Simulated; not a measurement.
# Os4Hg2Se6, PBE: a self-consistent calculation at fixed positions

Program: an electronic-structure code (development build), plane waves with its own PAW datasets. The cell is a known structure type with other elements put in, at an estimated volume. It was generated, and needn't be a real material.

## Input

Lengths are in Å, energies in eV and positions fractional. Keys for the starting density, mixing and convergence are left out.

```yaml
crystal:
  lattice:
    - [7.29793, 0.0, 0.0]
    - [0.0, 7.29793, 0.0]
    - [0.0, 0.0, 5.259631]
  atoms:
    - { symbol: Os, position: [0.0, 0.0, 0.0] }
    - { symbol: Os, position: [0.5, 0.0, 0.0] }
    - { symbol: Os, position: [0.0, 0.5, 0.0] }
    - { symbol: Os, position: [0.5, 0.5, 0.0] }
    - { symbol: Hg, position: [0.33333, 0.66667, 0.3507] }
    - { symbol: Hg, position: [0.66667, 0.33333, 0.6493] }
    - { symbol: Se, position: [0.8196, 0.1804, 0.2492] }
    - { symbol: Se, position: [0.8196, 0.6392, 0.2492] }
    - { symbol: Se, position: [0.3608, 0.1804, 0.2492] }
    - { symbol: Se, position: [0.1804, 0.8196, 0.7508] }
    - { symbol: Se, position: [0.6392, 0.8196, 0.7508] }
    - { symbol: Se, position: [0.1804, 0.3608, 0.7508] }
kpoints:
  mp_grid: { grid: [3, 3, 4], shift: [0.5, 0.5, 0.0] }
magnetization:
  spin_polarized: false
scf:
  occupations: { method: gaussian, width: 0.1806 }
  lower_state_search: "off"
hamiltonian:
  pseudopotentials: { kind: paw }
  xc: pbe
basis:
  ecutwfc: 420
```

## Result

- Free energy: -105964.2428 eV per cell, -8830.3536 eV per atom (its zero depends on the PAW datasets)
- Energy extrapolated to zero smearing: -105964.1248 eV per cell
- Valence electrons: 200
- k-points at the start of the run: 14
- Spin: not polarised

Electrons near each atom are the smooth valence density's integral over a sphere (radii in Å: Os 1.40, Hg 1.40, Se 1.40). The spheres may overlap, only waves up to 11 Å⁻¹ are summed, and the values aren't ionic charges.

| Atom | Electrons |
|---|---|
| Os 1 | 14.71 |
| Os 2 | 15.16 |
| Os 3 | 15.16 |
| Os 4 | 14.53 |
| Hg 5 | 18.63 |
| Hg 6 | 18.63 |
| Se 7 | 15.09 |
| Se 8 | 15.30 |
| Se 9 | 15.30 |
| Se 10 | 15.09 |
| Se 11 | 15.30 |
| Se 12 | 15.30 |

Long-wave Fourier components of the smooth valence density, as its integral over the cell times exp(-iG·r), in electrons:

| h k l | d, Å | Re | Im |
|---|---|---|---|
| 0 1 0 | 7.298 | -12.2 | 0.00 |
| 1 0 0 | 7.298 | -12.2 | 0.00 |
| 0 0 1 | 5.260 | 32.8 | 0.00 |
| 1 1 0 | 5.160 | 7.77 | 0.00 |
| 1 -1 0 | 5.160 | -11.0 | 0.00 |
| 0 1 1 | 4.267 | 4.05 | 0.00 |
| 0 1 -1 | 4.267 | 14.4 | 0.00 |
| 1 0 1 | 4.267 | 14.4 | 0.00 |
| 1 0 -1 | 4.267 | 4.05 | 0.00 |
| 1 1 1 | 3.683 | -17.1 | 0.00 |
| 1 1 -1 | 3.683 | -17.1 | 0.00 |
| 1 -1 1 | 3.683 | 3.20 | 0.00 |
| 1 -1 -1 | 3.683 | 13.5 | 0.00 |
| 0 2 0 | 3.649 | -6.48 | 0.00 |

This state isn't known to be the ground state.
